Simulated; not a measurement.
# O3LaV, r2SCAN: a self-consistent calculation at fixed positions

Program: an electronic-structure code (development build), plane waves with its own PAW datasets. The cell is strained, with displaced atoms. It was generated, and needn't be a real material.

## Input

Lengths are in Å, energies in eV and positions fractional. Keys for the starting density, mixing and convergence are left out.

```yaml
crystal:
  lattice:
    - [3.941689, -0.028256, 0.048964]
    - [-0.028256, 3.914264, 0.004418]
    - [0.048964, 0.004418, 3.951648]
  atoms:
    - { symbol: O, position: [0.441307, 0.456959, 0.950743] }
    - { symbol: O, position: [0.974065, 0.49484, 0.470167] }
    - { symbol: O, position: [0.584057, 0.99363, 0.477248] }
    - { symbol: La, position: [0.980498, 0.032082, 0.967272] }
    - { symbol: V, position: [0.489975, 0.504877, 0.502911] }
kpoints:
  mp_grid: { grid: [5, 5, 5], shift: [0.0, 0.0, 0.0] }
magnetization:
  spin_polarized: false
scf:
  occupations: { method: tetrahedron }
  lower_state_search: "off"
hamiltonian:
  pseudopotentials: { kind: paw }
  xc: r2scan
basis:
  ecutwfc: 500
```

## Result

- Free energy: -10894.4581 eV per cell, -2178.8916 eV per atom (its zero depends on the PAW datasets)
- Valence electrons: 42
- k-points at the start of the run: 63
- Spin: not polarised

Electrons near each atom are the smooth valence density's integral over a sphere (radii in Å: O 0.95, La 1.40, V 1.40). The spheres may overlap, only waves up to 11 Å⁻¹ are summed, and the values aren't ionic charges.

| Atom | Electrons |
|---|---|
| O 1 | 5.79 |
| O 2 | 5.75 |
| O 3 | 5.76 |
| La 4 | 8.15 |
| V 5 | 13.34 |

Long-wave Fourier components of the smooth valence density, as the integral over the cell of the density times exp(-iG·r), in electrons:

| h k l | d, Å | Re | Im |
|---|---|---|---|
| 0 0 1 | 3.951 | -9.36 | 1.25 |
| 1 0 0 | 3.941 | -8.09 | 1.70 |
| 0 1 0 | 3.914 | -8.96 | -2.22 |
| 1 0 1 | 2.825 | 7.88 | -4.39 |
| 1 -1 0 | 2.797 | 7.54 | 4.09 |
| 0 1 1 | 2.784 | 7.69 | -2.62 |
| 0 1 -1 | 2.777 | 6.69 | -1.53 |
| 1 1 0 | 2.757 | 6.66 | 3.74 |
| 1 0 -1 | 2.756 | 5.98 | -2.46 |
| 1 -1 1 | 2.300 | 5.44 | 1.74 |
| 1 1 1 | 2.282 | 4.44 | 3.27 |
| 1 -1 -1 | 2.266 | 5.43 | -3.80 |
| 1 1 -1 | 2.241 | 5.25 | -1.83 |
| 0 0 2 | 1.975 | 14.9 | 4.00 |

This state isn't known to be the ground state.
